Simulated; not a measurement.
# Cs2YS6Na, LDA with spin-orbit coupling: a self-consistent calculation at fixed positions

Program: an electronic-structure code (development build), plane waves with its own PAW datasets. The cell is a known structure type with other elements put in, then strained and with its atoms displaced. It was generated, and needn't be a real material.

## Input

Lengths are in Å, energies in eV and positions fractional. Keys for the starting density, mixing and convergence are left out.

```yaml
crystal:
  lattice:
    - [0.002538, 5.295205, 5.228476]
    - [5.251646, -0.04148, 5.272494]
    - [5.242707, 5.330284, -0.032541]
  atoms:
    - { symbol: Cs, position: [0.183187, 0.307328, 0.253201] }
    - { symbol: Cs, position: [0.786866, 0.699519, 0.707202] }
    - { symbol: "Y", position: [0.976601, 0.026228, 0.986698] }
    - { symbol: S, position: [0.719019, 0.249671, 0.251433] }
    - { symbol: S, position: [0.282422, 0.704233, 0.230753] }
    - { symbol: S, position: [0.228608, 0.802414, 0.731408] }
    - { symbol: S, position: [0.710907, 0.266474, 0.801174] }
    - { symbol: S, position: [0.242368, 0.292764, 0.652951] }
    - { symbol: S, position: [0.751254, 0.759049, 0.22748] }
    - { symbol: Na, position: [0.529172, 0.515741, 0.440653] }
kpoints:
  mp_grid: { grid: [3, 3, 3], shift: [0.0, 0.0, 0.5] }
magnetization:
  noncollinear: true
  spin_orbit: true
scf:
  occupations: { method: fermi_dirac }
hamiltonian:
  pseudopotentials: { kind: paw_fr }
  xc: lda
total_charge: -1
basis:
  ecutwfc: 420
```

## Result

- Free energy: -21448.6370 eV per cell, -2144.8637 eV per atom (its zero depends on the PAW datasets)
- Energy extrapolated to zero smearing: -21448.3962 eV per cell
- Valence electrons: 75
- k-points at the start of the run: 14
- Spin: spinor wavefunctions, with every site's spin moment under 0.01 μB

Electrons near each atom are the smooth valence density's integral over a sphere (radii in Å: Cs 1.40, Y 1.40, S 1.32, Na 1.40). The spheres may overlap, only waves up to 11 Å⁻¹ are summed, and the values aren't ionic charges.

| Atom | Electrons |
|---|---|
| Cs 1 | 6.71 |
| Cs 2 | 6.71 |
| Y 3 | 9.16 |
| S 4 | 5.16 |
| S 5 | 5.06 |
| S 6 | 5.11 |
| S 7 | 5.20 |
| S 8 | 5.07 |
| S 9 | 5.17 |
| Na 10 | 8.65 |

Long-wave Fourier components of the smooth valence density, as its integral over the cell times exp(-iG·r), in electrons:

| h k l | d, Å | Re | Im |
|---|---|---|---|
| 0 1 0 | 6.135 | -5.17 | -0.81 |
| 0 0 1 | 6.121 | -1.28 | -3.59 |
| 1 1 1 | 6.072 | 7.47 | 0.82 |
| 1 0 0 | 6.067 | 2.67 | 3.15 |
| 1 0 1 | 5.333 | 12.3 | 7.11 |
| 1 1 0 | 5.266 | 13.0 | -0.81 |
| 0 1 1 | 5.246 | 13.5 | 3.28 |
| 0 1 -1 | 3.775 | 15.1 | -5.58 |
| 1 -1 0 | 3.742 | 13.9 | 1.69 |
| 1 1 2 | 3.738 | 12.5 | 10.4 |
| 1 2 1 | 3.721 | 13.8 | 1.57 |
| 2 1 1 | 3.720 | 14.7 | 2.75 |
| 1 0 -1 | 3.713 | 13.0 | -1.19 |
| 1 -1 1 | 3.222 | 2.35 | 0.22 |

This state isn't known to be the ground state.
